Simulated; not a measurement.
# F6PtMn, PBE +U: a self-consistent calculation at fixed positions

Program: an electronic-structure code (development build), plane waves with its own PAW datasets. The cell is strained, with displaced atoms. It was generated, and needn't be a real material.

## Input

Lengths are in Å, energies in eV and positions fractional. Keys for the starting density, mixing and convergence are left out.

```yaml
crystal:
  lattice:
    - [5.158278, 0.023508, 0.04967]
    - [-2.55878, 4.453584, -0.148657]
    - [0.032715, -3.110128, 4.891162]
  atoms:
    - { symbol: F, position: [0.24203, 0.874626, 0.738148] }
    - { symbol: F, position: [0.86981, 0.115334, 0.741871] }
    - { symbol: F, position: [0.648499, 0.529592, 0.767272] }
    - { symbol: F, position: [0.763587, 0.11733, 0.23184] }
    - { symbol: F, position: [0.147309, 0.880533, 0.235249] }
    - { symbol: F, position: [0.371644, 0.496903, 0.253748] }
    - { symbol: Pt, position: [0.009645, 0.016596, 0.00658] }
    - { symbol: Mn, position: [0.471672, 0.996028, 0.493099] }
kpoints:
  mp_grid: { grid: [4, 5, 4], shift: [0.5, 0.5, 0.5] }
magnetization:
  spin_polarized: true
scf:
  occupations: { method: gaussian, width: 0.1722 }
hamiltonian:
  pseudopotentials: { kind: paw }
  xc: pbe
  hubbard:
    projectors: all-electron-ortho-atomic
    sites:
      - { species: Mn, l: d, u_eff: 6.47 }
      - { species: F, l: p, u_eff: 0.0 }
    v: [{ species: [Mn, F], l: [d, p], v: 1.17, r_cut: 2.273 }]
basis:
  ecutwfc: 420
```

## Result

- Free energy: -21268.1299 eV per cell, -2658.5162 eV per atom (its zero depends on the PAW datasets)
- Energy extrapolated to zero smearing: -21268.1299 eV per cell
- Valence electrons: 75
- k-points at the start of the run: 40
- Spin: collinear
- Total spin moment of the cell: about 5.0 μB

Electrons near each atom are the smooth valence density's integral over a sphere (radii in Å: F 0.96, Pt 1.40, Mn 1.40). The spheres may overlap, only waves up to 11 Å⁻¹ are summed, and the values aren't ionic charges. The spin moments are the program's own, from other spheres that don't overlap.

| Atom | Electrons | Spin moment, μB |
|---|---|---|
| F 1 | 6.72 | 0.02 |
| F 2 | 6.66 | 0.02 |
| F 3 | 6.75 | 0.02 |
| F 4 | 6.75 | 0.01 |
| F 5 | 6.72 | 0.02 |
| F 6 | 6.77 | 0.02 |
| Pt 7 | 17.39 | 0.09 |
| Mn 8 | 14.45 | 3.93 |

Long-wave Fourier components of the smooth valence density, as its integral over the cell times exp(-iG·r), in electrons:

| h k l | d, Å | Re | Im |
|---|---|---|---|
| 0 0 1 | 4.802 | 2.77 | -1.06 |
| 0 1 -1 | 4.329 | 2.76 | -0.79 |
| 1 0 0 | 4.268 | 2.40 | -2.87 |
| 1 -1 0 | 4.196 | 1.99 | -0.68 |
| 1 -1 1 | 3.861 | 29.7 | 2.28 |
| 1 0 -1 | 3.825 | 30.2 | 1.49 |
| 0 1 0 | 3.701 | 29.2 | 0.34 |
| 0 1 -2 | 2.881 | 15.4 | 1.95 |
| 1 0 1 | 2.793 | 13.8 | 2.89 |
| 1 -1 -1 | 2.740 | 14.7 | 1.01 |
| 1 1 -1 | 2.587 | 5.40 | 1.42 |
| 2 -1 0 | 2.579 | 2.86 | 4.31 |
| 1 -2 1 | 2.565 | 5.54 | 2.42 |
| 1 -1 2 | 2.469 | -0.09 | -0.87 |

This state isn't known to be the ground state.
